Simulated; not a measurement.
# DyRh, PBE: a self-consistent calculation at fixed positions

Program: an electronic-structure code (development build), plane waves with its own PAW datasets. The cell matches entry 1524191 of the Crystallography Open Database, at 1.007 times its volume per atom.

## Input

Lengths are in Å, energies in eV and positions fractional. Keys for the starting density, mixing and convergence are left out.

```yaml
crystal:
  lattice:
    - [3.40161663, 0.0, 0.0]
    - [0.0, 3.40161663, 0.0]
    - [0.0, 0.0, 3.40161663]
  atoms:
    - { symbol: Dy, position: [0.0, 0.0, 0.0] }
    - { symbol: Rh, position: [0.5, 0.5, 0.5] }
kpoints:
  mp_grid: { grid: [5, 5, 5], shift: [0.5, 0.5, 0.5] }
magnetization:
  spin_polarized: true
scf:
  occupations: { method: fermi_dirac }
hamiltonian:
  pseudopotentials: { kind: paw }
  xc: pbe
basis:
  ecutwfc: 420
```

## Result

- Free energy: -17009.6491 eV per cell, -8504.8246 eV per atom (its zero depends on the PAW datasets)
- Energy extrapolated to zero smearing: -17009.5522 eV per cell
- Valence electrons: 37
- k-points at the start of the run: 63 (the crystal's symmetry wasn't imposed)
- Spin: collinear
- Total spin moment of the cell: about 4.8 μB

Electrons near each atom are the smooth valence density's integral over a sphere (radii in Å: Dy 1.40, Rh 1.40). The spheres may overlap, only waves up to 11 Å⁻¹ are summed, and the values aren't ionic charges. The spin moments are the program's own, from other spheres that don't overlap.

| Atom | Electrons | Spin moment, μB |
|---|---|---|
| Dy 1 | 17.97 | 4.76 |
| Rh 2 | 16.23 | 0.01 |

Long-wave Fourier components of the smooth valence density, as its integral over the cell times exp(-iG·r), in electrons:

| h k l | d, Å | Re | Im |
|---|---|---|---|
| 0 0 1 | 3.402 | 1.85 | 0.00 |
| 0 1 0 | 3.402 | 1.85 | 0.00 |
| 1 0 0 | 3.402 | 1.85 | 0.00 |
| 0 1 1 | 2.405 | 19.0 | 0.00 |
| 0 1 -1 | 2.405 | 19.0 | 0.00 |
| 1 0 1 | 2.405 | 19.0 | 0.00 |
| 1 0 -1 | 2.405 | 19.0 | 0.00 |
| 1 1 0 | 2.405 | 19.0 | 0.00 |
| 1 -1 0 | 2.405 | 19.0 | 0.00 |
| 1 1 1 | 1.964 | 1.98 | 0.00 |
| 1 1 -1 | 1.964 | 1.98 | 0.00 |
| 1 -1 1 | 1.964 | 1.98 | 0.00 |
| 1 -1 -1 | 1.964 | 1.98 | 0.00 |
| 0 0 2 | 1.701 | 11.8 | 0.00 |

This state isn't known to be the ground state. An open f shell has many self-consistent states, and a run often ends in a higher one.
